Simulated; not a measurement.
# V2Se8Cu2La4, r2SCAN: a self-consistent calculation at fixed positions

Program: an electronic-structure code (development build), plane waves with its own PAW datasets. The cell is a slab in vacuum. It was generated, and needn't be a real material.

## Input

Lengths are in Å, energies in eV and positions fractional. Keys for the starting density, mixing and convergence are left out.

```yaml
crystal:
  lattice:
    - [7.195556, 0.0, 0.0]
    - [0.177662, -12.334836, 0.0]
    - [0.0, 0.0, 21.06463582]
  atoms:
    - { symbol: V, position: [0.955636, 0.195404, 0.59648009] }
    - { symbol: V, position: [0.534311, 0.709332, 0.54050236] }
    - { symbol: Se, position: [0.01736, 0.354697, 0.41257504] }
    - { symbol: Se, position: [0.17834, 0.310102, 0.57935701] }
    - { symbol: Se, position: [0.396188, 0.126994, 0.43335774] }
    - { symbol: Se, position: [0.892799, 0.103321, 0.50752522] }
    - { symbol: Se, position: [0.807755, 0.607665, 0.49544642] }
    - { symbol: Se, position: [0.30719, 0.596122, 0.56343141] }
    - { symbol: Se, position: [0.415109, 0.842457, 0.47904096] }
    - { symbol: Se, position: [0.93263, 0.865653, 0.40364349] }
    - { symbol: Cu, position: [0.112747, 0.230314, 0.48355768] }
    - { symbol: Cu, position: [0.708941, 0.738954, 0.42587083] }
    - { symbol: La, position: [0.593645, 0.364305, 0.4975841] }
    - { symbol: La, position: [0.479576, 0.056005, 0.589606] }
    - { symbol: La, position: [0.218304, 0.603759, 0.40351991] }
    - { symbol: La, position: [0.01546, 0.844779, 0.55867476] }
kpoints:
  mp_grid: { grid: [3, 2, 1], shift: [0.0, 0.0, 0.0] }
magnetization:
  spin_polarized: false
scf:
  occupations: { method: fermi_dirac }
  lower_state_search: "off"
hamiltonian:
  pseudopotentials: { kind: paw }
  xc: r2scan
efield:
  axis: 3
  dipole_correction: true
  amplitude: 0.204
basis:
  ecutwfc: 500
```

## Result

- Free energy: -87983.7031 eV per cell, -5498.9814 eV per atom (its zero depends on the PAW datasets)
- Energy extrapolated to zero smearing: -87983.4040 eV per cell
- Valence electrons: 236
- k-points at the start of the run: 4
- Spin: not polarised

Electrons near each atom are the smooth valence density's integral over a sphere (radii in Å: V 1.40, Se 1.40, Cu 1.40, La 1.40). The spheres may overlap, only waves up to 11 Å⁻¹ are summed, and the values aren't ionic charges.

| Atom | Electrons |
|---|---|
| V 1 | 12.25 |
| V 2 | 12.29 |
| Se 3 | 14.98 |
| Se 4 | 15.23 |
| Se 5 | 14.82 |
| Se 6 | 15.15 |
| Se 7 | 15.07 |
| Se 8 | 15.10 |
| Se 9 | 15.07 |
| Se 10 | 14.91 |
| Cu 11 | 18.87 |
| Cu 12 | 18.56 |
| La 13 | 7.97 |
| La 14 | 8.01 |
| La 15 | 8.00 |
| La 16 | 8.01 |

Long-wave Fourier components of the smooth valence density, as its integral over the cell times exp(-iG·r), in electrons:

| h k l | d, Å | Re | Im |
|---|---|---|---|
| 0 0 1 | 21.065 | -214 | -8.64 |
| 0 1 0 | 12.335 | 4.73 | -0.57 |
| 0 1 1 | 10.644 | 9.64 | -0.15 |
| 0 1 -1 | 10.644 | -17.5 | 0.33 |
| 0 0 2 | 10.532 | 157 | 14.5 |
| 0 1 2 | 8.010 | -18.6 | 3.32 |
| 0 1 -2 | 8.010 | 22.6 | -1.29 |
| 1 0 0 | 7.195 | 25.5 | -10.3 |
| 0 0 3 | 7.021 | -84.8 | -15.9 |
| 1 0 1 | 6.809 | -10.5 | 2.53 |
| 1 0 -1 | 6.809 | -30.9 | 14.1 |
| 1 1 0 | 6.254 | -32.5 | -32.6 |
| 1 -1 0 | 6.176 | 33.3 | 46.7 |
| 0 2 0 | 6.167 | -59.1 | -21.3 |

This state isn't known to be the ground state.
